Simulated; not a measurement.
# Sm2Rh4Br8, a composed functional: a self-consistent calculation at fixed positions

Program: an electronic-structure code (development build), plane waves with its own PAW datasets. The cell is a known structure type with other elements put in, then strained and with its atoms displaced. It was generated, and needn't be a real material.

## Input

Lengths are in Å, energies in eV and positions fractional. Keys for the starting density, mixing and convergence are left out.

```yaml
crystal:
  lattice:
    - [-0.015163, 5.732673, 5.724016]
    - [5.7194, -0.017065, 5.725917]
    - [5.721523, 5.736696, -0.019187]
  atoms:
    - { symbol: Sm, position: [0.988427, 0.053108, 0.988235] }
    - { symbol: Sm, position: [0.242693, 0.215132, 0.303599] }
    - { symbol: Rh, position: [0.663524, 0.600545, 0.604567] }
    - { symbol: Rh, position: [0.124449, 0.585532, 0.624359] }
    - { symbol: Rh, position: [0.59574, 0.668019, 0.079948] }
    - { symbol: Rh, position: [0.599365, 0.116933, 0.66121] }
    - { symbol: Br, position: [0.374554, 0.380496, 0.42367] }
    - { symbol: Br, position: [0.393653, 0.878318, 0.879684] }
    - { symbol: Br, position: [0.368566, 0.44329, 0.83451] }
    - { symbol: Br, position: [0.797447, 0.484294, 0.83383] }
    - { symbol: Br, position: [0.808195, 0.366941, 0.414663] }
    - { symbol: Br, position: [0.860611, 0.866989, 0.906591] }
    - { symbol: Br, position: [0.38607, 0.841106, 0.359784] }
    - { symbol: Br, position: [0.835087, 0.855456, 0.452668] }
kpoints:
  mp_grid: { grid: [3, 3, 3], shift: [0.0, 0.0, 0.0] }
magnetization:
  spin_polarized: false
scf:
  occupations: { method: fermi_dirac, width: 0.0482 }
  lower_state_search: standard
hamiltonian:
  pseudopotentials: { kind: paw }
  xc: { exchange: r2scan, correlation: pbesol }
total_charge: 1
basis:
  ecutwfc: 500
```

## Result

- Free energy: -64627.3650 eV per cell, -4616.2404 eV per atom (its zero depends on the PAW datasets)
- Energy extrapolated to zero smearing: -64627.2825 eV per cell
- Valence electrons: 155
- k-points at the start of the run: 14
- Spin: not polarised

Electrons near each atom are the smooth valence density's integral over a sphere (radii in Å: Sm 1.40, Rh 1.40, Br 1.40). The spheres may overlap, only waves up to 11 Å⁻¹ are summed, and the values aren't ionic charges.

| Atom | Electrons |
|---|---|
| Sm 1 | 13.73 |
| Sm 2 | 13.75 |
| Rh 3 | 16.35 |
| Rh 4 | 16.06 |
| Rh 5 | 16.16 |
| Rh 6 | 15.92 |
| Br 7 | 6.28 |
| Br 8 | 6.37 |
| Br 9 | 6.11 |
| Br 10 | 6.52 |
| Br 11 | 6.20 |
| Br 12 | 6.17 |
| Br 13 | 6.25 |
| Br 14 | 6.17 |

Long-wave Fourier components of the smooth valence density, as its integral over the cell times exp(-iG·r), in electrons:

| h k l | d, Å | Re | Im |
|---|---|---|---|
| 0 0 1 | 6.632 | -13.1 | 19.4 |
| 0 1 0 | 6.629 | -10.5 | 9.34 |
| 1 0 0 | 6.626 | -14.5 | 12.0 |
| 1 1 1 | 6.603 | -6.10 | -17.6 |
| 1 0 1 | 5.743 | -10.2 | 2.91 |
| 1 1 0 | 5.734 | -8.45 | -7.28 |
| 0 1 1 | 5.728 | 10.4 | -0.18 |
| 0 1 -1 | 4.066 | 24.5 | 15.1 |
| 1 -1 0 | 4.060 | 21.5 | 3.80 |
| 1 0 -1 | 4.059 | 20.9 | 4.10 |
| 1 1 2 | 4.051 | 22.9 | -6.11 |
| 2 1 1 | 4.051 | 21.7 | 7.59 |
| 1 2 1 | 4.046 | 19.4 | -1.04 |
| 1 -1 1 | 3.467 | 24.9 | -11.6 |

This state isn't known to be the ground state.
